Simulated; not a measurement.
# Mn2Ta2N2, a composed functional: a self-consistent calculation at fixed positions

Program: an electronic-structure code (development build), plane waves with its own PAW datasets. The cell is a known structure type with other elements put in, at an estimated volume. It was generated, and needn't be a real material.

## Input

Lengths are in Å, energies in eV and positions fractional. Keys for the starting density, mixing and convergence are left out.

```yaml
crystal:
  lattice:
    - [3.058041, 0.0, 0.0]
    - [0.0, 3.058041, 0.0]
    - [0.0, 0.0, 7.741875]
  atoms:
    - { symbol: Mn, position: [0.0, 0.5, 0.9], spin: 4.5 }
    - { symbol: Mn, position: [0.5, 0.0, 0.1], spin: -4.5 }
    - { symbol: Ta, position: [0.0, 0.5, 0.335] }
    - { symbol: Ta, position: [0.5, 0.0, 0.665] }
    - { symbol: "N", position: [0.0, 0.5, 0.617] }
    - { symbol: "N", position: [0.5, 0.0, 0.383] }
kpoints:
  mp_grid: { grid: [6, 6, 3], shift: [0, 0, 0] }
magnetization:
  spin_polarized: true
scf:
  occupations: { method: gaussian, width: 0.1867 }
hamiltonian:
  pseudopotentials: { kind: paw }
  xc:
    exchange: pbe
    correlation: pbe
    exx: { coeff: 0.261, omega: 0.166 }
basis:
  ecutwfc: 420
```

## Result

- Free energy: -28433.0306 eV per cell, -4738.8384 eV per atom (its zero depends on the PAW datasets)
- Energy extrapolated to zero smearing: -28433.0144 eV per cell
- Valence electrons: 66
- k-points at the start of the run: 20
- Spin: collinear
- Total spin moment of the cell: about 0.0 μB

Electrons near each atom are the smooth valence density's integral over a sphere (radii in Å: Mn 1.40, Ta 1.40, N 1.02). The spheres may overlap, only waves up to 11 Å⁻¹ are summed, and the values aren't ionic charges. The spin moments are the program's own, from other spheres that don't overlap.

| Atom | Electrons | Spin moment, μB |
|---|---|---|
| Mn 1 | 14.50 | 3.67 |
| Mn 2 | 14.50 | -3.67 |
| Ta 3 | 11.46 | 0.12 |
| Ta 4 | 11.46 | -0.12 |
| N 5 | 5.13 | -0.01 |
| N 6 | 5.13 | 0.01 |

Long-wave Fourier components of the smooth valence density, as its integral over the cell times exp(-iG·r), in electrons:

| h k l | d, Å | Re | Im |
|---|---|---|---|
| 0 0 1 | 7.742 | 4.09 | 0.00 |
| 0 1 1 | 2.844 | 0.00 | -5.61 |
| 0 1 -1 | 2.844 | 0.00 | 5.61 |
| 1 0 1 | 2.844 | 0.00 | 5.61 |
| 1 0 -1 | 2.844 | 0.00 | -5.61 |
| 0 0 3 | 2.581 | 8.20 | 0.00 |
| 0 1 2 | 2.400 | 0.00 | -19.7 |
| 0 1 -2 | 2.400 | 0.00 | 19.7 |
| 1 0 2 | 2.400 | 0.00 | 19.7 |
| 1 0 -2 | 2.400 | 0.00 | -19.7 |
| 1 1 0 | 2.162 | -28.8 | 0.00 |
| 1 -1 0 | 2.162 | -28.8 | 0.00 |
| 1 1 1 | 2.083 | -5.43 | 0.00 |
| 1 1 -1 | 2.083 | -5.43 | 0.00 |

This state isn't known to be the ground state.
